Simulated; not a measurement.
# LaRuO3, r2SCAN with spin-orbit coupling: a self-consistent calculation at fixed positions

Program: an electronic-structure code (development build), plane waves with its own PAW datasets. The cell is a known structure type with other elements put in, then strained and with its atoms displaced. It was generated, and needn't be a real material.

## Input

Lengths are in Å, energies in eV and positions fractional. Keys for the starting density, mixing and convergence are left out.

```yaml
crystal:
  lattice:
    - [4.005663, -0.019936, 0.051121]
    - [-0.019936, 3.898088, 0.051274]
    - [0.051121, 0.051274, 3.876691]
  atoms:
    - { symbol: La, position: [0.058447, 0.978325, 0.009647] }
    - { symbol: Ru, position: [0.497607, 0.511151, 0.518467], spin: 2, spin_axis: [0.99991, -0.00498, 0.01276] }
    - { symbol: O, position: [0.512119, 0.479188, 0.010748] }
    - { symbol: O, position: [0.985141, 0.493799, 0.571164] }
    - { symbol: O, position: [0.462637, 0.96909, 0.565243] }
kpoints:
  mp_grid: { grid: [5, 5, 5], shift: [0.5, 0.5, 0.0] }
magnetization:
  noncollinear: true
  spin_orbit: true
scf:
  occupations: { method: fermi_dirac }
hamiltonian:
  pseudopotentials: { kind: paw_fr }
  xc: r2scan
basis:
  ecutwfc: 500
```

## Result

- Free energy: -13843.3873 eV per cell, -2768.6775 eV per atom (its zero depends on the PAW datasets)
- Energy extrapolated to zero smearing: -13843.3537 eV per cell
- Valence electrons: 45
- k-points at the start of the run: 125
- Spin: spinor wavefunctions
- Total spin moment of the cell: about (0.9, 0.0, 0.0) μB

Electrons near each atom are the smooth valence density's integral over a sphere (radii in Å: La 1.40, Ru 1.40, O 0.95). The spheres may overlap, only waves up to 11 Å⁻¹ are summed, and the values aren't ionic charges. The spin moments are the program's own, under a smooth weight round each atom that overlaps its neighbours', so an atom can show some of a neighbour's spin and they needn't add up to the total.

| Atom | Electrons | Spin moment (x, y, z), μB |
|---|---|---|
| La 1 | 8.17 | 0.00, 0.00, 0.00 |
| Ru 2 | 16.20 | 0.63, 0.00, 0.01 |
| O 3 | 5.82 | 0.19, 0.00, 0.00 |
| O 4 | 5.77 | 0.09, 0.00, 0.00 |
| O 5 | 5.88 | 0.16, 0.00, 0.00 |

Long-wave Fourier components of the smooth valence density, as the integral over the cell of the density times exp(-iG·r), in electrons:

| h k l | d, Å | Re | Im |
|---|---|---|---|
| 1 0 0 | 4.005 | -11.2 | -2.68 |
| 0 1 0 | 3.897 | -11.0 | 1.70 |
| 0 0 1 | 3.875 | -9.95 | 4.91 |
| 1 0 1 | 2.822 | 8.19 | -1.00 |
| 1 -1 0 | 2.808 | 7.66 | -2.28 |
| 0 1 1 | 2.785 | 7.74 | -2.43 |
| 1 1 0 | 2.778 | 8.39 | -3.43 |
| 1 0 -1 | 2.749 | 7.47 | 0.50 |
| 0 1 -1 | 2.712 | 8.04 | -0.24 |
| 1 1 1 | 2.299 | 5.76 | -0.53 |
| 1 -1 -1 | 2.274 | 4.92 | 0.45 |
| 1 -1 1 | 2.273 | 4.85 | -4.63 |
| 1 1 -1 | 2.219 | 3.87 | 4.21 |
| 2 0 0 | 2.002 | 15.5 | 0.73 |

This state isn't known to be the ground state.
